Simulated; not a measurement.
# KF, a composed functional: a self-consistent calculation at fixed positions

Program: an electronic-structure code (development build), plane waves with its own PAW datasets. The cell is a known structure type with other elements put in, at an estimated volume, with no exact symmetry. It was generated, and needn't be a real material.

## Input

Lengths are in Å, energies in eV and positions fractional. Keys for the starting density, mixing and convergence are left out.

```yaml
crystal:
  lattice:
    - [0.00998997, 2.62039138, 2.71626462]
    - [2.70300177, -0.01025933, 2.73651393]
    - [2.71469602, 2.65233493, -0.02195358]
  atoms:
    - { symbol: K, position: [0.998738, 0.015478, 0.966133] }
    - { symbol: F, position: [0.507475, 0.475761, 0.536141] }
kpoints:
  mp_grid: { grid: [6, 6, 6], shift: [0.0, 0.0, 0.0] }
magnetization:
  spin_polarized: false
scf:
  occupations: { method: gaussian, width: 0.0349 }
  lower_state_search: "off"
hamiltonian:
  pseudopotentials: { kind: paw }
  xc: { exchange: { pbe: 0.75, b88: 0.25 }, correlation: pbe }
basis:
  ecutwfc: 420
```

## Result

- Free energy: -2350.2145 eV per cell, -1175.1073 eV per atom (its zero depends on the PAW datasets)
- Energy extrapolated to zero smearing: -2350.2145 eV per cell
- Valence electrons: 16
- k-points at the start of the run: 112
- Spin: not polarised

Electrons near each atom are the smooth valence density's integral over a sphere (radii in Å: K 1.40, F 0.96). The spheres may overlap, only waves up to 11 Å⁻¹ are summed, and the values aren't ionic charges.

| Atom | Electrons |
|---|---|
| K 1 | 7.88 |
| F 2 | 6.69 |

Long-wave Fourier components of the smooth valence density, as its integral over the cell times exp(-iG·r), in electrons:

| h k l | d, Å | Re | Im |
|---|---|---|---|
| 0 0 1 | 3.135 | -0.42 | 2.40 |
| 0 1 0 | 3.117 | -0.41 | -1.37 |
| 1 1 1 | 3.102 | -0.46 | 1.33 |
| 1 0 0 | 3.086 | -0.46 | 0.30 |
| 1 1 0 | 2.737 | 9.90 | 0.15 |
| 0 1 1 | 2.704 | 9.81 | 0.13 |
| 1 0 1 | 2.641 | 9.34 | -0.43 |
| 1 0 -1 | 1.924 | 6.40 | 0.13 |
| 1 2 1 | 1.923 | 6.51 | 0.19 |
| 0 1 -1 | 1.916 | 6.07 | 0.58 |
| 1 1 2 | 1.897 | 6.00 | -0.41 |
| 2 1 1 | 1.886 | 6.23 | -0.29 |
| 1 -1 0 | 1.882 | 6.19 | -0.46 |
| 1 1 -1 | 1.652 | -1.10 | -1.56 |

This state isn't known to be the ground state.
